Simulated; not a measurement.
# La, HSE06: a self-consistent calculation at fixed positions

Program: an electronic-structure code (development build), plane waves with its own PAW datasets. The cell is a known structure type with other elements put in, then strained and with its atoms displaced. It was generated, and needn't be a real material.

## Input

Lengths are in Å, energies in eV and positions fractional. Keys for the starting density, mixing and convergence are left out.

```yaml
crystal:
  lattice:
    - [-0.035293, 2.51648, 2.469987]
    - [2.510305, -0.070482, 2.505176]
    - [2.448708, 2.490072, -0.008885]
  atoms:
    - { symbol: La, position: [0.952062, 0.031163, 0.993292] }
kpoints:
  mp_grid: { grid: [4, 4, 4], shift: [0, 0, 0] }
magnetization:
  spin_polarized: false
scf:
  occupations: { method: gaussian, width: 0.0145 }
hamiltonian:
  pseudopotentials: { kind: paw }
  xc: hse06
basis:
  ecutwfc: 420
```

## Result

The hybrid ran on the mesh above. Its free energy and density were then corrected to a 6×6×6 mesh, by adding the change that a PBE run showed between the two meshes.

- Free energy: -6254.3347 eV per cell, -6254.3347 eV per atom (its zero depends on the PAW datasets)
- Valence electrons: 11
- k-points at the start of the run: 36
- Spin: not polarised

Electrons near each atom are the smooth valence density's integral over a sphere (radii in Å: La 1.40). The spheres may overlap, only waves up to 11 Å⁻¹ are summed, and the values aren't ionic charges.

| Atom | Electrons |
|---|---|
| La 1 | 8.35 |

Long-wave Fourier components of the smooth valence density, as its integral over the cell times exp(-iG·r), in electrons:

| h k l | d, Å | Re | Im |
|---|---|---|---|
| 0 1 0 | 2.961 | 3.75 | -0.74 |
| 1 0 0 | 2.906 | 3.52 | 1.09 |
| 0 0 1 | 2.866 | 3.61 | 0.15 |
| 1 1 1 | 2.853 | 3.52 | 0.52 |
| 1 0 1 | 2.537 | 2.64 | 0.94 |
| 0 1 1 | 2.496 | 2.68 | -0.41 |
| 1 1 0 | 2.492 | 2.67 | 0.28 |
| 1 -1 0 | 1.814 | 0.80 | 0.43 |
| 0 1 -1 | 1.793 | 0.81 | -0.20 |
| 1 2 1 | 1.772 | 0.78 | -0.04 |
| 2 1 1 | 1.762 | 0.68 | 0.33 |
| 1 0 -1 | 1.754 | 0.69 | 0.18 |
| 1 1 2 | 1.746 | 0.68 | 0.13 |
| 1 -1 1 | 1.550 | 0.15 | 0.09 |

This state isn't known to be the ground state.
